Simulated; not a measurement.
# AuMg, a composed functional: a self-consistent calculation at fixed positions

Program: an electronic-structure code (development build), plane waves with its own PAW datasets. The cell is strained, with displaced atoms. It was generated, and needn't be a real material.

## Input

Lengths are in Å, energies in eV and positions fractional. Keys for the starting density, mixing and convergence are left out.

```yaml
crystal:
  lattice:
    - [3.324627, 0.008323, -0.034168]
    - [0.008323, 3.451253, 0.07737]
    - [-0.034168, 0.07737, 3.320562]
  atoms:
    - { symbol: Au, position: [0.128362, 0.966851, 0.982652] }
    - { symbol: Mg, position: [0.496595, 0.474328, 0.47409] }
kpoints:
  mp_grid: { grid: [3, 3, 3], shift: [0, 0, 0] }
magnetization:
  spin_polarized: false
scf:
  occupations: { method: fermi_dirac, width: 0.0104 }
hamiltonian:
  pseudopotentials: { kind: paw }
  xc:
    exchange: pbe
    correlation: pbe
    exx: { coeff: 0.276, omega: 0.283 }
basis:
  ecutwfc: 420
```

## Result

The hybrid ran on the mesh above. Its free energy and density were then corrected to a 5×5×5 mesh, by adding the change that a PBE run showed between the two meshes.

- Free energy: -15077.5226 eV per cell, -7538.7613 eV per atom (its zero depends on the PAW datasets)
- Valence electrons: 29
- k-points at the start of the run: 14
- Spin: not polarised

Electrons near each atom are the smooth valence density's integral over a sphere (radii in Å: Au 1.40, Mg 1.40). The spheres may overlap, only waves up to 11 Å⁻¹ are summed, and the values aren't ionic charges.

| Atom | Electrons |
|---|---|
| Au 1 | 17.90 |
| Mg 2 | 9.04 |

Long-wave Fourier components of the smooth valence density, as its integral over the cell times exp(-iG·r), in electrons:

| h k l | d, Å | Re | Im |
|---|---|---|---|
| 0 1 0 | 3.449 | 5.43 | 1.51 |
| 1 0 0 | 3.324 | 1.40 | -9.45 |
| 0 0 1 | 3.317 | 5.39 | 0.18 |
| 0 1 1 | 2.447 | 15.0 | 4.98 |
| 1 1 0 | 2.400 | 13.9 | -4.03 |
| 1 -1 0 | 2.386 | 11.1 | -8.63 |
| 1 0 -1 | 2.373 | 11.8 | -8.09 |
| 0 1 -1 | 2.338 | 15.1 | 0.87 |
| 1 0 1 | 2.324 | 12.9 | -4.52 |
| 1 -1 -1 | 1.982 | -2.50 | -4.54 |
| 1 1 1 | 1.960 | 0.63 | -5.13 |
| 1 1 -1 | 1.929 | -0.61 | -4.40 |
| 1 -1 1 | 1.896 | -1.62 | -5.16 |
| 0 2 0 | 1.724 | 9.80 | 3.80 |

This state isn't known to be the ground state.
